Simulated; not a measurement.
# Cu4BaAs2, r2SCAN: a self-consistent calculation at fixed positions

Program: an electronic-structure code (development build), plane waves with its own PAW datasets. The cell is strained, with displaced atoms. It was generated, and needn't be a real material.

## Input

Lengths are in Å, energies in eV and positions fractional. Keys for the starting density, mixing and convergence are left out.

```yaml
crystal:
  lattice:
    - [2.041647, 3.522631, -0.065806]
    - [-2.06184, 3.53429, -0.008457]
    - [-0.103773, -2.434923, 8.055792]
  atoms:
    - { symbol: Cu, position: [0.151916, 0.127916, 0.430709] }
    - { symbol: Cu, position: [0.879799, 0.833266, 0.586128] }
    - { symbol: Cu, position: [0.457525, 0.422194, 0.325433] }
    - { symbol: Cu, position: [0.537975, 0.547246, 0.647544] }
    - { symbol: Ba, position: [0.008109, 0.986629, 0.022032] }
    - { symbol: As, position: [0.217981, 0.238053, 0.705196] }
    - { symbol: As, position: [0.687705, 0.780881, 0.268446] }
kpoints:
  mp_grid: { grid: [5, 5, 3], shift: [0.5, 0.0, 0.0] }
magnetization:
  spin_polarized: false
scf:
  occupations: { method: fermi_dirac, width: 0.0312 }
  lower_state_search: "off"
hamiltonian:
  pseudopotentials: { kind: paw }
  xc: r2scan
basis:
  ecutwfc: 500
```

## Result

- Free energy: -42220.3155 eV per cell, -6031.4736 eV per atom (its zero depends on the PAW datasets)
- Energy extrapolated to zero smearing: -42220.3137 eV per cell
- Valence electrons: 116
- k-points at the start of the run: 38
- Spin: not polarised

Electrons near each atom are the smooth valence density's integral over a sphere (radii in Å: Cu 1.40, Ba 1.40, As 1.40). The spheres may overlap, only waves up to 11 Å⁻¹ are summed, and the values aren't ionic charges.

| Atom | Electrons |
|---|---|
| Cu 1 | 18.93 |
| Cu 2 | 18.90 |
| Cu 3 | 19.00 |
| Cu 4 | 18.95 |
| Ba 5 | 7.48 |
| As 6 | 14.50 |
| As 7 | 14.54 |

Long-wave Fourier components of the smooth valence density, as its integral over the cell times exp(-iG·r), in electrons:

| h k l | d, Å | Re | Im |
|---|---|---|---|
| 0 0 1 | 8.027 | -48.6 | -1.57 |
| 0 0 2 | 4.014 | -12.6 | -9.40 |
| 0 1 0 | 3.525 | -2.64 | -0.27 |
| 1 1 -1 | 3.501 | -1.26 | 2.06 |
| 1 0 0 | 3.482 | -7.44 | -3.27 |
| 1 0 -1 | 3.426 | -0.92 | -5.34 |
| 0 1 -1 | 3.398 | 2.86 | 3.46 |
| 1 1 0 | 3.367 | 1.01 | -2.40 |
| 0 1 1 | 3.080 | 1.17 | -0.70 |
| 1 1 -2 | 3.072 | 1.14 | -1.39 |
| 1 0 1 | 3.005 | 3.83 | 11.9 |
| 1 0 -2 | 2.899 | 10.6 | 0.94 |
| 0 1 -2 | 2.842 | 0.38 | -2.28 |
| 1 1 1 | 2.818 | 1.85 | 1.84 |

This state isn't known to be the ground state.
